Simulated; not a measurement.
# RuO2Na, HSE06: a self-consistent calculation at fixed positions

Program: an electronic-structure code (development build), plane waves with its own PAW datasets. The cell is a known structure type with other elements put in, at an estimated volume. It was generated, and needn't be a real material.

## Input

Lengths are in Å, energies in eV and positions fractional. Keys for the starting density, mixing and convergence are left out.

```yaml
crystal:
  lattice:
    - [1.669731, 2.892054, 0.0]
    - [-1.669731, 2.892054, 0.0]
    - [-1.669731, 0.964014, 6.297051]
  atoms:
    - { symbol: Ru, position: [0.5, 0.0, 0.5] }
    - { symbol: O, position: [0.104, 0.792, 0.312] }
    - { symbol: O, position: [0.896, 0.208, 0.688] }
    - { symbol: Na, position: [0.0, 0.0, 0.0] }
kpoints:
  mp_grid: { grid: [4, 4, 2], shift: [0, 0, 0] }
magnetization:
  spin_polarized: false
scf:
  occupations: { method: fermi_dirac }
hamiltonian:
  pseudopotentials: { kind: paw }
  xc: hse06
basis:
  ecutwfc: 420
```

## Result

The hybrid ran on the mesh above. Its free energy and density were then corrected to a 6×6×3 mesh, by adding the change that a PBE run showed between the two meshes.

- Free energy: -8497.9725 eV per cell, -2124.4931 eV per atom (its zero depends on the PAW datasets)
- Valence electrons: 37
- k-points at the start of the run: 14
- Spin: not polarised

Electrons near each atom are the smooth valence density's integral over a sphere (radii in Å: Ru 1.40, O 0.95, Na 1.40). The spheres may overlap, only waves up to 11 Å⁻¹ are summed, and the values aren't ionic charges.

| Atom | Electrons |
|---|---|
| Ru 1 | 14.61 |
| O 2 | 5.59 |
| O 3 | 5.59 |
| Na 4 | 8.78 |

Long-wave Fourier components of the smooth valence density, as its integral over the cell times exp(-iG·r), in electrons:

| h k l | d, Å | Re | Im |
|---|---|---|---|
| 0 0 1 | 6.297 | -10.3 | 0.00 |
| 0 0 2 | 3.148 | 9.84 | 0.00 |
| 0 1 1 | 2.859 | 4.44 | 0.00 |
| 1 1 0 | 2.859 | 4.44 | 0.00 |
| 1 0 0 | 2.859 | 4.44 | 0.00 |
| 0 1 0 | 2.765 | 17.5 | 0.00 |
| 1 1 1 | 2.765 | 17.5 | 0.00 |
| 1 0 -1 | 2.765 | 17.5 | 0.00 |
| 0 1 2 | 2.466 | 7.38 | 0.00 |
| 1 0 1 | 2.466 | 7.38 | 0.00 |
| 1 1 -1 | 2.466 | 7.38 | 0.00 |
| 1 1 2 | 2.296 | -8.21 | 0.00 |
| 0 1 -1 | 2.296 | -8.21 | 0.00 |
| 1 0 -2 | 2.296 | -8.21 | 0.00 |

This state isn't known to be the ground state.
